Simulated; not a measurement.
# PbTiO3, PBE: a self-consistent calculation at fixed positions

Program: an electronic-structure code (development build), plane waves with its own PAW datasets. The cell is disordered. It was generated, and needn't be a real material.

## Input

Lengths are in Å, energies in eV and positions fractional. Keys for the starting density, mixing and convergence are left out.

```yaml
crystal:
  lattice:
    - [3.835211, 0.324492, -0.209974]
    - [-0.312836, 4.078968, -0.745165]
    - [-0.373366, -0.102847, 4.216573]
  atoms:
    - { symbol: Pb, position: [0.059521, 0.367149, 0.764627] }
    - { symbol: Ti, position: [0.861962, 0.81004, 0.289351] }
    - { symbol: O, position: [0.585761, 0.907659, 0.77251] }
    - { symbol: O, position: [0.48421, 0.494544, 0.496267] }
    - { symbol: O, position: [0.582684, 0.279205, 0.077834] }
kpoints:
  mp_grid: { grid: [5, 5, 5], shift: [0.0, 0.0, 0.0] }
magnetization:
  spin_polarized: false
scf:
  occupations: { method: fermi_dirac }
  lower_state_search: "off"
hamiltonian:
  pseudopotentials: { kind: paw }
  xc: pbe
basis:
  ecutwfc: 420
```

## Result

- Free energy: -16101.1258 eV per cell, -3220.2252 eV per atom (its zero depends on the PAW datasets)
- Energy extrapolated to zero smearing: -16101.0689 eV per cell
- Valence electrons: 44
- k-points at the start of the run: 63
- Spin: not polarised

Electrons near each atom are the smooth valence density's integral over a sphere (radii in Å: Pb 1.40, Ti 1.40, O 0.95). The spheres may overlap, only waves up to 11 Å⁻¹ are summed, and the values aren't ionic charges.

| Atom | Electrons |
|---|---|
| Pb 1 | 12.16 |
| Ti 2 | 10.60 |
| O 3 | 5.45 |
| O 4 | 5.52 |
| O 5 | 5.51 |

Long-wave Fourier components of the smooth valence density, as the integral over the cell of the density times exp(-iG·r), in electrons:

| h k l | d, Å | Re | Im |
|---|---|---|---|
| 0 0 1 | 4.110 | -1.16 | 3.68 |
| 0 1 0 | 4.078 | -5.05 | -1.40 |
| 1 0 0 | 3.814 | 0.60 | 7.64 |
| 0 1 -1 | 3.227 | -5.08 | -1.90 |
| 1 0 -1 | 3.020 | -6.90 | 0.46 |
| 1 -1 0 | 2.801 | 5.01 | 4.39 |
| 1 1 0 | 2.770 | -6.68 | 6.51 |
| 0 1 1 | 2.648 | 9.24 | -7.60 |
| 1 0 1 | 2.615 | 6.01 | 1.26 |
| 1 1 -1 | 2.600 | -12.1 | 8.36 |
| 1 -1 1 | 2.346 | -18.2 | -10.3 |
| 1 -1 -1 | 2.284 | 5.00 | 6.17 |
| 1 1 1 | 2.080 | 6.05 | -5.40 |
| 0 0 2 | 2.055 | -6.79 | 1.57 |

This state isn't known to be the ground state.
